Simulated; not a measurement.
# SrZn, r2SCAN: a self-consistent calculation at fixed positions

Program: an electronic-structure code (development build), plane waves with its own PAW datasets. The cell is a known structure type with other elements put in, at an estimated volume. It was generated, and needn't be a real material.

## Input

Lengths are in Å, energies in eV and positions fractional. Keys for the starting density, mixing and convergence are left out.

```yaml
crystal:
  lattice:
    - [0.0, 2.895645, 2.895645]
    - [2.895645, 0.0, 2.895645]
    - [2.895645, 2.895645, 0.0]
  atoms:
    - { symbol: Sr, position: [0.0, 0.0, 0.0] }
    - { symbol: Zn, position: [0.5, 0.5, 0.5] }
kpoints:
  mp_grid: { grid: [5, 5, 5], shift: [0.0, 0.0, 0.0] }
magnetization:
  spin_polarized: false
scf:
  occupations: { method: gaussian, width: 0.1183 }
  lower_state_search: "off"
hamiltonian:
  pseudopotentials: { kind: paw }
  xc: r2scan
basis:
  ecutwfc: 500
```

## Result

- Free energy: -6879.9118 eV per cell, -3439.9559 eV per atom (its zero depends on the PAW datasets)
- Energy extrapolated to zero smearing: -6879.9046 eV per cell
- Valence electrons: 22
- k-points at the start of the run: 10
- Spin: not polarised

Electrons near each atom are the smooth valence density's integral over a sphere (radii in Å: Sr 1.40, Zn 1.40). The spheres may overlap, only waves up to 11 Å⁻¹ are summed, and the values aren't ionic charges.

| Atom | Electrons |
|---|---|
| Sr 1 | 8.13 |
| Zn 2 | 11.29 |

Long-wave Fourier components of the smooth valence density, as its integral over the cell times exp(-iG·r), in electrons:

| h k l | d, Å | Re | Im |
|---|---|---|---|
| 0 0 1 | 3.344 | -3.74 | 0.00 |
| 0 1 0 | 3.344 | -3.74 | 0.00 |
| 1 0 0 | 3.344 | -3.74 | 0.00 |
| 1 1 1 | 3.344 | -3.74 | 0.00 |
| 0 1 1 | 2.896 | 12.7 | 0.00 |
| 1 0 1 | 2.896 | 12.7 | 0.00 |
| 1 1 0 | 2.896 | 12.7 | 0.00 |
| 0 1 -1 | 2.047 | 8.98 | 0.00 |
| 1 0 -1 | 2.047 | 8.98 | 0.00 |
| 1 1 2 | 2.047 | 8.98 | 0.00 |
| 1 2 1 | 2.047 | 8.98 | 0.00 |
| 1 -1 0 | 2.047 | 8.98 | 0.00 |
| 2 1 1 | 2.047 | 8.98 | 0.00 |
| 0 1 2 | 1.746 | -4.07 | 0.00 |

This state isn't known to be the ground state.
